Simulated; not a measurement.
# Co4Ga2Cd, r2SCAN: a self-consistent calculation at fixed positions

Program: an electronic-structure code (development build), plane waves with its own PAW datasets. The cell is a known structure type with other elements put in, at an estimated volume. It was generated, and needn't be a real material.

## Input

Lengths are in Å, energies in eV and positions fractional. Keys for the starting density, mixing and convergence are left out.

```yaml
crystal:
  lattice:
    - [0.0, 4.989498, 0.0]
    - [4.989498, 0.0, 0.0]
    - [2.494749, 2.494749, -4.661093]
  atoms:
    - { symbol: Co, position: [0.39, 0.38, 0.74] }
    - { symbol: Co, position: [0.62, 0.13, 0.26] }
    - { symbol: Co, position: [0.87, 0.88, 0.74] }
    - { symbol: Co, position: [0.12, 0.61, 0.26] }
    - { symbol: Ga, position: [0.75, 0.25, 0.5] }
    - { symbol: Ga, position: [0.5, 0.5, 0.0] }
    - { symbol: Cd, position: [0.0, 0.0, 0.0] }
kpoints:
  mp_grid: { grid: [4, 4, 4], shift: [0.0, 0.0, 0.5] }
magnetization:
  spin_polarized: false
scf:
  occupations: { method: fermi_dirac }
  lower_state_search: "off"
hamiltonian:
  pseudopotentials: { kind: paw }
  xc: r2scan
basis:
  ecutwfc: 500
```

## Result

- Free energy: -36360.1495 eV per cell, -5194.3071 eV per atom (its zero depends on the PAW datasets)
- Energy extrapolated to zero smearing: -36359.9514 eV per cell
- Valence electrons: 114
- k-points at the start of the run: 12
- Spin: not polarised

Electrons near each atom are the smooth valence density's integral over a sphere (radii in Å: Co 1.39, Ga 1.40, Cd 1.40). The spheres may overlap, only waves up to 11 Å⁻¹ are summed, and the values aren't ionic charges.

| Atom | Electrons |
|---|---|
| Co 1 | 17.05 |
| Co 2 | 17.05 |
| Co 3 | 17.05 |
| Co 4 | 17.05 |
| Ga 5 | 13.40 |
| Ga 6 | 13.06 |
| Cd 7 | 19.56 |

Long-wave Fourier components of the smooth valence density, as its integral over the cell times exp(-iG·r), in electrons:

| h k l | d, Å | Re | Im |
|---|---|---|---|
| 0 0 1 | 4.661 | 13.0 | 0.00 |
| 0 1 0 | 4.399 | 4.27 | -12.2 |
| 0 1 1 | 4.399 | 4.27 | 12.2 |
| 1 0 0 | 4.399 | 4.27 | 12.2 |
| 1 0 1 | 4.399 | 4.27 | -12.2 |
| 1 1 1 | 3.528 | 14.8 | 0.00 |
| 1 -1 0 | 3.528 | 14.8 | 0.00 |
| 1 1 0 | 2.813 | 30.3 | 48.6 |
| 1 -1 1 | 2.813 | 30.3 | 48.6 |
| 1 -1 -1 | 2.813 | 30.3 | -48.6 |
| 1 1 2 | 2.813 | 30.3 | -48.6 |
| 0 1 -1 | 2.638 | 4.88 | 7.45 |
| 1 0 -1 | 2.638 | 4.88 | -7.45 |
| 0 1 2 | 2.638 | 4.88 | -7.45 |

This state isn't known to be the ground state.
